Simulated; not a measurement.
# In2Ce4Se4, PBE: a self-consistent calculation at fixed positions

Program: an electronic-structure code (development build), plane waves with its own PAW datasets. The cell is a known structure type with other elements put in, at an estimated volume. It was generated, and needn't be a real material.

## Input

Lengths are in Å, energies in eV and positions fractional. Keys for the starting density, mixing and convergence are left out.

```yaml
crystal:
  lattice:
    - [7.987692, 0.0, 0.0]
    - [0.0, 7.987692, 0.0]
    - [0.0, 0.0, 4.62701]
  atoms:
    - { symbol: In, position: [0.0, 0.0, 0.0] }
    - { symbol: In, position: [0.5, 0.5, 0.0] }
    - { symbol: Ce, position: [0.17965, 0.67965, 0.5] }
    - { symbol: Ce, position: [0.32035, 0.17965, 0.5] }
    - { symbol: Ce, position: [0.82035, 0.32035, 0.5] }
    - { symbol: Ce, position: [0.67965, 0.82035, 0.5] }
    - { symbol: Se, position: [0.38192, 0.88192, 0.0] }
    - { symbol: Se, position: [0.11808, 0.38192, 0.0] }
    - { symbol: Se, position: [0.61808, 0.11808, 0.0] }
    - { symbol: Se, position: [0.88192, 0.61808, 0.0] }
kpoints:
  mp_grid: { grid: [3, 3, 4], shift: [0.0, 0.0, 0.5] }
magnetization:
  spin_polarized: false
scf:
  occupations: { method: fermi_dirac, width: 0.0256 }
  lower_state_search: "off"
hamiltonian:
  pseudopotentials: { kind: paw }
  xc: pbe
basis:
  ecutwfc: 420
```

## Result

- Free energy: -59382.1727 eV per cell, -5938.2173 eV per atom (its zero depends on the PAW datasets)
- Energy extrapolated to zero smearing: -59382.1072 eV per cell
- Valence electrons: 138
- k-points at the start of the run: 6
- Spin: not polarised

Electrons near each atom are the smooth valence density's integral over a sphere (radii in Å: In 1.40, Ce 1.40, Se 1.40). The spheres may overlap, only waves up to 11 Å⁻¹ are summed, and the values aren't ionic charges.

| Atom | Electrons |
|---|---|
| In 1 | 11.36 |
| In 2 | 11.36 |
| Ce 3 | 9.25 |
| Ce 4 | 9.25 |
| Ce 5 | 9.25 |
| Ce 6 | 9.25 |
| Se 7 | 14.97 |
| Se 8 | 14.97 |
| Se 9 | 14.97 |
| Se 10 | 14.97 |

Long-wave Fourier components of the smooth valence density, as its integral over the cell times exp(-iG·r), in electrons:

| h k l | d, Å | Re | Im |
|---|---|---|---|
| 1 1 0 | 5.648 | -15.3 | 0.00 |
| 1 -1 0 | 5.648 | -15.3 | 0.00 |
| 0 0 1 | 4.627 | 43.2 | 0.00 |
| 0 2 0 | 3.994 | 6.15 | 0.00 |
| 2 0 0 | 3.994 | 6.15 | 0.00 |
| 1 1 1 | 3.579 | -4.64 | 0.00 |
| 1 1 -1 | 3.579 | -4.64 | 0.00 |
| 1 -1 1 | 3.579 | -4.64 | 0.00 |
| 1 -1 -1 | 3.579 | -4.64 | 0.00 |
| 1 2 0 | 3.572 | 16.0 | 0.00 |
| 1 -2 0 | 3.572 | -16.0 | 0.00 |
| 2 1 0 | 3.572 | -16.0 | 0.00 |
| 2 -1 0 | 3.572 | 16.0 | 0.00 |
| 0 2 1 | 3.023 | 30.4 | 0.00 |

This state isn't known to be the ground state.
